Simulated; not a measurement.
# Pt2P4, RPBE: a self-consistent calculation at fixed positions

Program: an electronic-structure code (development build), plane waves with its own PAW datasets. The cell is a known structure type with other elements put in, then strained and with its atoms displaced. It was generated, and needn't be a real material.

## Input

Lengths are in Å, energies in eV and positions fractional. Keys for the starting density, mixing and convergence are left out.

```yaml
crystal:
  lattice:
    - [6.110852, 0.063476, -0.010175]
    - [0.059195, 5.820476, 0.135838]
    - [-0.004785, 0.068495, 2.873819]
  atoms:
    - { symbol: Pt, position: [0.018422, 0.036321, 0.978064] }
    - { symbol: Pt, position: [0.514259, 0.514318, 0.477888] }
    - { symbol: P, position: [0.599855, 0.168596, 0.977039] }
    - { symbol: P, position: [0.347534, 0.846214, 0.024273] }
    - { symbol: P, position: [0.139871, 0.318051, 0.586374] }
    - { symbol: P, position: [0.847964, 0.65179, 0.502946] }
kpoints:
  mp_grid: { grid: [3, 3, 6], shift: [0.5, 0.5, 0.5] }
magnetization:
  spin_polarized: false
scf:
  occupations: { method: fermi_dirac, width: 0.0179 }
  lower_state_search: "off"
hamiltonian:
  pseudopotentials: { kind: paw }
  xc: rpbe
basis:
  ecutwfc: 420
```

## Result

- Free energy: -28108.6147 eV per cell, -4684.7691 eV per atom (its zero depends on the PAW datasets)
- Energy extrapolated to zero smearing: -28108.6117 eV per cell
- Valence electrons: 56
- k-points at the start of the run: 27
- Spin: not polarised

Electrons near each atom are the smooth valence density's integral over a sphere (radii in Å: Pt 1.40, P 1.39). The spheres may overlap, only waves up to 11 Å⁻¹ are summed, and the values aren't ionic charges.

| Atom | Electrons |
|---|---|
| Pt 1 | 17.34 |
| Pt 2 | 17.25 |
| P 3 | 4.44 |
| P 4 | 4.63 |
| P 5 | 4.91 |
| P 6 | 4.53 |

Long-wave Fourier components of the smooth valence density, as its integral over the cell times exp(-iG·r), in electrons:

| h k l | d, Å | Re | Im |
|---|---|---|---|
| 1 0 0 | 6.110 | -0.67 | -1.09 |
| 0 1 0 | 5.815 | -0.11 | -2.65 |
| 1 1 0 | 4.256 | 22.1 | -7.78 |
| 1 -1 0 | 4.169 | 23.9 | 0.21 |
| 2 0 0 | 3.055 | 20.5 | -4.64 |
| 0 2 0 | 2.907 | 16.8 | -6.75 |
| 0 0 1 | 2.871 | 0.18 | 0.84 |
| 2 1 0 | 2.728 | -4.77 | -2.76 |
| 2 -1 0 | 2.682 | 4.45 | 1.55 |
| 1 2 0 | 2.647 | 2.06 | -2.34 |
| 0 1 1 | 2.624 | 22.0 | -0.75 |
| 1 -2 0 | 2.604 | -3.63 | 2.48 |
| 1 0 -1 | 2.603 | 15.0 | -5.35 |
| 1 0 1 | 2.595 | 15.9 | 0.57 |

This state isn't known to be the ground state.
